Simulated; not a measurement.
# Sr2Cd4Sb4, r2SCAN: a self-consistent calculation at fixed positions

Program: an electronic-structure code (development build), plane waves with its own PAW datasets. The cell is disordered. It was generated, and needn't be a real material.

## Input

Lengths are in Å, energies in eV and positions fractional. Keys for the starting density, mixing and convergence are left out.

```yaml
crystal:
  lattice:
    - [6.80554, 0.36732, 1.599002]
    - [1.417224, 7.874678, 0.753155]
    - [-0.531288, 1.005343, 6.12334]
  atoms:
    - { symbol: Sr, position: [0.384581, 0.697943, 0.352884] }
    - { symbol: Sr, position: [0.022984, 0.008041, 0.840172] }
    - { symbol: Cd, position: [0.663083, 0.731286, 0.844686] }
    - { symbol: Cd, position: [0.072771, 0.252293, 0.257401] }
    - { symbol: Cd, position: [0.634907, 0.330811, 0.147356] }
    - { symbol: Cd, position: [0.885117, 0.886626, 0.399688] }
    - { symbol: Sb, position: [0.775433, 0.418627, 0.608168] }
    - { symbol: Sb, position: [0.444934, 0.064154, 0.502359] }
    - { symbol: Sb, position: [0.446026, 0.07695, 0.989036] }
    - { symbol: Sb, position: [0.175834, 0.407455, 0.755243] }
kpoints:
  mp_grid: { grid: [3, 3, 3], shift: [0.5, 0.0, 0.5] }
magnetization:
  spin_polarized: false
scf:
  occupations: { method: fermi_dirac }
  lower_state_search: "off"
hamiltonian:
  pseudopotentials: { kind: paw }
  xc: r2scan
basis:
  ecutwfc: 500
```

## Result

- Free energy: -66180.9022 eV per cell, -6618.0902 eV per atom (its zero depends on the PAW datasets)
- Energy extrapolated to zero smearing: -66180.8211 eV per cell
- Valence electrons: 160
- k-points at the start of the run: 14
- Spin: not polarised

Electrons near each atom are the smooth valence density's integral over a sphere (radii in Å: Sr 1.40, Cd 1.40, Sb 1.40). The spheres may overlap, only waves up to 11 Å⁻¹ are summed, and the values aren't ionic charges.

| Atom | Electrons |
|---|---|
| Sr 1 | 7.98 |
| Sr 2 | 7.98 |
| Cd 3 | 18.66 |
| Cd 4 | 18.64 |
| Cd 5 | 18.64 |
| Cd 6 | 18.68 |
| Sb 7 | 13.02 |
| Sb 8 | 13.10 |
| Sb 9 | 13.10 |
| Sb 10 | 13.00 |

Long-wave Fourier components of the smooth valence density, as its integral over the cell times exp(-iG·r), in electrons:

| h k l | d, Å | Re | Im |
|---|---|---|---|
| 0 1 0 | 7.624 | 9.67 | -22.5 |
| 1 0 0 | 6.756 | -6.47 | 19.1 |
| 0 0 1 | 6.024 | -4.70 | -5.45 |
| 1 1 0 | 5.710 | -20.1 | -13.7 |
| 0 1 1 | 5.290 | -24.0 | -19.2 |
| 1 1 1 | 4.747 | 3.11 | -30.8 |
| 1 0 1 | 4.733 | -18.9 | -5.57 |
| 1 -1 0 | 4.585 | 14.9 | -2.24 |
| 0 1 -1 | 4.312 | 15.1 | 2.23 |
| 1 0 -1 | 4.291 | -14.8 | 5.64 |
| 0 2 0 | 3.812 | -11.9 | 23.4 |
| 1 -1 -1 | 3.755 | 5.11 | -6.19 |
| 1 1 -1 | 3.725 | -7.30 | 17.8 |
| 1 2 0 | 3.680 | -23.9 | 16.4 |

This state isn't known to be the ground state.
